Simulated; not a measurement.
# Mo2Br8O2, BLYP: a self-consistent calculation at fixed positions

Program: an electronic-structure code (development build), plane waves with its own PAW datasets. The cell is a known structure type with other elements put in, at an estimated volume. It was generated, and needn't be a real material.

## Input

Lengths are in Å, energies in eV and positions fractional. Keys for the starting density, mixing and convergence are left out.

```yaml
crystal:
  lattice:
    - [6.62670713, 0.0, 0.0]
    - [-0.37715582, 7.65672287, 0.0]
    - [-2.21224983, -1.87418718, 6.97967527]
  atoms:
    - { symbol: Mo, position: [0.08, 0.267, 0.202], spin: 2.0 }
    - { symbol: Mo, position: [0.92, 0.733, 0.798], spin: 2.0 }
    - { symbol: Br, position: [0.835, 0.108, 0.328] }
    - { symbol: Br, position: [0.165, 0.892, 0.672] }
    - { symbol: Br, position: [0.814, 0.137, 0.88] }
    - { symbol: Br, position: [0.186, 0.863, 0.12] }
    - { symbol: Br, position: [0.364, 0.277, 0.515] }
    - { symbol: Br, position: [0.636, 0.723, 0.485] }
    - { symbol: Br, position: [0.345, 0.313, 0.065] }
    - { symbol: Br, position: [0.655, 0.687, 0.935] }
    - { symbol: O, position: [0.999, 0.488, 0.262] }
    - { symbol: O, position: [0.001, 0.512, 0.738] }
kpoints:
  mp_grid: { grid: [3, 3, 3], shift: [0.0, 0.5, 0.0] }
magnetization:
  spin_polarized: true
scf:
  occupations: { method: fermi_dirac }
hamiltonian:
  pseudopotentials: { kind: paw }
  xc: blyp
basis:
  ecutwfc: 420
```

## Result

- Free energy: -33439.7037 eV per cell, -2786.6420 eV per atom (its zero depends on the PAW datasets)
- Energy extrapolated to zero smearing: -33439.6825 eV per cell
- Valence electrons: 96
- k-points at the start of the run: 14
- Spin: collinear, with every site's spin moment under 0.01 μB

Electrons near each atom are the smooth valence density's integral over a sphere (radii in Å: Mo 1.40, Br 1.40, O 0.95). The spheres may overlap, only waves up to 11 Å⁻¹ are summed, and the values aren't ionic charges.

| Atom | Electrons |
|---|---|
| Mo 1 | 12.89 |
| Mo 2 | 12.89 |
| Br 3 | 6.04 |
| Br 4 | 6.04 |
| Br 5 | 6.08 |
| Br 6 | 6.08 |
| Br 7 | 6.03 |
| Br 8 | 6.03 |
| Br 9 | 6.11 |
| Br 10 | 6.11 |
| O 11 | 5.52 |
| O 12 | 5.52 |

Long-wave Fourier components of the smooth valence density, as its integral over the cell times exp(-iG·r), in electrons:

| h k l | d, Å | Re | Im |
|---|---|---|---|
| 0 1 0 | 7.395 | -3.49 | 0.00 |
| 0 0 1 | 6.980 | 8.28 | 0.00 |
| 1 0 0 | 6.286 | 28.3 | 0.00 |
| 0 1 -1 | 5.896 | 25.4 | 0.00 |
| 1 0 -1 | 5.629 | 18.6 | 0.00 |
| 1 -1 0 | 5.119 | 10.3 | 0.00 |
| 1 1 -1 | 4.702 | 14.5 | 0.00 |
| 0 1 1 | 4.524 | -23.6 | 0.00 |
| 1 1 0 | 4.516 | -15.5 | 0.00 |
| 1 -1 -1 | 4.285 | -19.2 | 0.00 |
| 1 0 1 | 4.079 | -3.89 | 0.00 |
| 1 -1 1 | 3.987 | 20.3 | 0.00 |
| 0 2 0 | 3.697 | -20.2 | 0.00 |
| 0 2 -1 | 3.687 | -10.8 | 0.00 |

This state isn't known to be the ground state.
